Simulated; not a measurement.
# Ba2Hg, a composed functional: a self-consistent calculation at fixed positions

Program: an electronic-structure code (development build), plane waves with its own PAW datasets. The cell is a crystal's, with a point defect. It was generated, and needn't be a real material.

## Input

Lengths are in Å, energies in eV and positions fractional. Keys for the starting density, mixing and convergence are left out.

```yaml
crystal:
  lattice:
    - [0.028644, 4.21859, 0.015252]
    - [4.199842, 0.028644, 0.065437]
    - [1.99591, 2.096036, -7.426792]
  atoms:
    - { symbol: Ba, position: [0.372707, 0.342821, 0.273757] }
    - { symbol: Hg, position: [0.611647, 0.639146, 0.730482] }
    - { symbol: Ba, position: [0.007141, 0.013006, 0.000991] }
kpoints:
  mp_grid: { grid: [3, 3, 2], shift: [0, 0, 0] }
magnetization:
  spin_polarized: false
scf:
  occupations: { method: cold, width: 0.0675 }
hamiltonian:
  pseudopotentials: { kind: paw }
  xc: { preset: r2scan0, exx: 0.056 }
basis:
  ecutwfc: 500
```

## Result

The hybrid ran on the mesh above. Its free energy and density were then corrected to a 5×5×3 mesh, by adding the change that an r2SCAN run showed between the two meshes.

- Free energy: -25755.7975 eV per cell, -8585.2658 eV per atom (its zero depends on the PAW datasets)
- Valence electrons: 40
- k-points at the start of the run: 10
- Spin: not polarised

Electrons near each atom are the smooth valence density's integral over a sphere (radii in Å: Ba 1.40, Hg 1.40). The spheres may overlap, only waves up to 11 Å⁻¹ are summed, and the values aren't ionic charges.

| Atom | Electrons |
|---|---|
| Ba 1 | 7.40 |
| Hg 2 | 18.52 |
| Ba 3 | 7.43 |

Long-wave Fourier components of the smooth valence density, as its integral over the cell times exp(-iG·r), in electrons:

| h k l | d, Å | Re | Im |
|---|---|---|---|
| 0 0 1 | 7.464 | 4.65 | 10.2 |
| 0 1 0 | 4.075 | -7.50 | 7.06 |
| 1 0 0 | 4.067 | -10.1 | 5.98 |
| 1 0 1 | 4.052 | -6.31 | -9.02 |
| 0 1 1 | 4.009 | -9.09 | -8.21 |
| 0 0 2 | 3.732 | -13.9 | -2.17 |
| 0 1 -1 | 3.259 | 18.5 | 5.33 |
| 1 0 -1 | 3.229 | 16.6 | 6.62 |
| 1 0 2 | 3.207 | 18.9 | -4.20 |
| 0 1 2 | 3.160 | 17.0 | -5.68 |
| 1 1 1 | 2.996 | 19.0 | 1.25 |
| 1 -1 0 | 2.956 | 18.6 | 1.66 |
| 1 1 0 | 2.807 | 2.21 | -9.30 |
| 1 -1 1 | 2.764 | -1.50 | 8.55 |

This state isn't known to be the ground state.
